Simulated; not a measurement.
# Cu2Ag2S2, PBE: a self-consistent calculation at fixed positions

Program: an electronic-structure code (development build), plane waves with its own PAW datasets. The cell is a known structure type with other elements put in, then strained and with its atoms displaced. It was generated, and needn't be a real material. It carries a charge of -1 e.

## Input

Lengths are in Å, energies in eV and positions fractional. Keys for the starting density, mixing and convergence are left out.

```yaml
crystal:
  lattice:
    - [4.066306, -0.001447, -0.001121]
    - [-0.001435, 4.037103, 0.002177]
    - [-0.001723, 0.003376, 6.258683]
  atoms:
    - { symbol: Cu, position: [0.265001, 0.774799, 0.136856], spin: 1, spin_axis: [-0.35132, -0.92711, 0.13055] }
    - { symbol: Cu, position: [0.754619, 0.247837, 0.885243], spin: 1, spin_axis: [0.74872, 0.65503, -0.10174] }
    - { symbol: Ag, position: [0.252924, 0.252358, 0.489714] }
    - { symbol: Ag, position: [0.784002, 0.768522, 0.530975] }
    - { symbol: S, position: [0.243903, 0.219588, 0.892825] }
    - { symbol: S, position: [0.800036, 0.707817, 0.132606] }
kpoints:
  mp_grid: { grid: [5, 5, 3], shift: [0.0, 0.0, 0.0] }
magnetization:
  noncollinear: true
  spin_orbit: false
scf:
  occupations: { method: fermi_dirac }
hamiltonian:
  pseudopotentials: { kind: paw }
  xc: pbe
total_charge: -1
basis:
  ecutwfc: 420
```

## Result

- Free energy: -30221.1850 eV per cell, -5036.8642 eV per atom (its zero depends on the PAW datasets)
- Energy extrapolated to zero smearing: -30221.1418 eV per cell
- Valence electrons: 89
- k-points at the start of the run: 38
- Spin: spinor wavefunctions, with every site's spin moment under 0.01 μB

Electrons near each atom are the smooth valence density's integral over a sphere (radii in Å: Cu 1.40, Ag 1.40, S 1.32). The spheres may overlap, only waves up to 11 Å⁻¹ are summed, and the values aren't ionic charges.

| Atom | Electrons |
|---|---|
| Cu 1 | 19.25 |
| Cu 2 | 19.20 |
| Ag 3 | 18.11 |
| Ag 4 | 18.11 |
| S 5 | 5.90 |
| S 6 | 5.95 |

Long-wave Fourier components of the smooth valence density, as the integral over the cell of the density times exp(-iG·r), in electrons:

| h k l | d, Å | Re | Im |
|---|---|---|---|
| 0 0 1 | 6.259 | -1.79 | -0.10 |
| 1 0 0 | 4.066 | 3.21 | -0.46 |
| 0 1 0 | 4.037 | 3.98 | -0.36 |
| 1 0 -1 | 3.411 | 18.5 | 0.34 |
| 1 0 1 | 3.409 | -23.3 | 2.92 |
| 0 1 1 | 3.394 | 22.5 | -2.01 |
| 0 1 -1 | 3.391 | -22.0 | -1.35 |
| 0 0 2 | 3.129 | 24.9 | -3.26 |
| 1 -1 0 | 2.866 | 0.31 | -3.24 |
| 1 1 0 | 2.864 | -0.45 | 0.17 |
| 1 -1 -1 | 2.607 | -37.1 | -2.74 |
| 1 -1 1 | 2.605 | -40.0 | 2.76 |
| 1 1 1 | 2.605 | 34.8 | -8.64 |
| 1 1 -1 | 2.604 | 40.2 | -4.50 |

This state isn't known to be the ground state.
